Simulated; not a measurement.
# Ru3B2Th, r2SCAN: a self-consistent calculation at fixed positions

Program: an electronic-structure code (development build), plane waves with its own PAW datasets. The cell matches entry 4331431 of the Crystallography Open Database, at 0.961 times its volume per atom.

## Input

Lengths are in Å, energies in eV and positions fractional. Keys for the starting density, mixing and convergence are left out.

```yaml
crystal:
  lattice:
    - [5.45466891, 0.0, 0.0]
    - [-2.72733445, 4.72388339, 0.0]
    - [0.0, 0.0, 3.02927524]
  atoms:
    - { symbol: Ru, position: [0.5, 0.0, 0.5] }
    - { symbol: Ru, position: [0.5, 0.5, 0.5] }
    - { symbol: Ru, position: [0.0, 0.5, 0.5] }
    - { symbol: B, position: [0.3333, 0.6667, 0.0] }
    - { symbol: B, position: [0.6666, 0.3333, 0.0] }
    - { symbol: Th, position: [0.0, 0.0, 0.0] }
kpoints:
  mp_grid: { grid: [4, 4, 6], shift: [0.0, 0.0, 0.5] }
magnetization:
  spin_polarized: false
scf:
  occupations: { method: fermi_dirac }
  lower_state_search: "off"
hamiltonian:
  pseudopotentials: { kind: paw }
  xc: r2scan
basis:
  ecutwfc: 500
```

## Result

- Free energy: -31233.0240 eV per cell, -5205.5040 eV per atom (its zero depends on the PAW datasets)
- Energy extrapolated to zero smearing: -31232.9628 eV per cell
- Valence electrons: 66
- k-points at the start of the run: 21
- Spin: not polarised

Electrons near each atom are the smooth valence density's integral over a sphere (radii in Å: Ru 1.40, B 1.15, Th 1.40). The spheres may overlap, only waves up to 11 Å⁻¹ are summed, and the values aren't ionic charges.

| Atom | Electrons |
|---|---|
| Ru 1 | 15.67 |
| Ru 2 | 15.67 |
| Ru 3 | 15.67 |
| B 4 | 3.21 |
| B 5 | 3.21 |
| Th 6 | 8.75 |

Long-wave Fourier components of the smooth valence density, as its integral over the cell times exp(-iG·r), in electrons:

| h k l | d, Å | Re | Im |
|---|---|---|---|
| 0 1 0 | 4.724 | -7.75 | 0.00 |
| 1 0 0 | 4.724 | -7.75 | 0.00 |
| 1 -1 0 | 4.724 | -7.75 | 0.00 |
| 0 0 1 | 3.029 | -22.6 | 0.00 |
| 1 1 0 | 2.727 | -3.59 | 0.00 |
| 1 -2 0 | 2.727 | -3.59 | 0.00 |
| 2 -1 0 | 2.727 | -3.59 | 0.00 |
| 0 1 1 | 2.550 | 9.68 | 0.00 |
| 0 1 -1 | 2.550 | 9.68 | 0.00 |
| 1 0 1 | 2.550 | 9.68 | 0.00 |
| 1 0 -1 | 2.550 | 9.68 | 0.00 |
| 1 -1 1 | 2.550 | 9.68 | 0.00 |
| 1 -1 -1 | 2.550 | 9.68 | 0.00 |
| 0 2 0 | 2.362 | 23.3 | 0.00 |

This state isn't known to be the ground state.
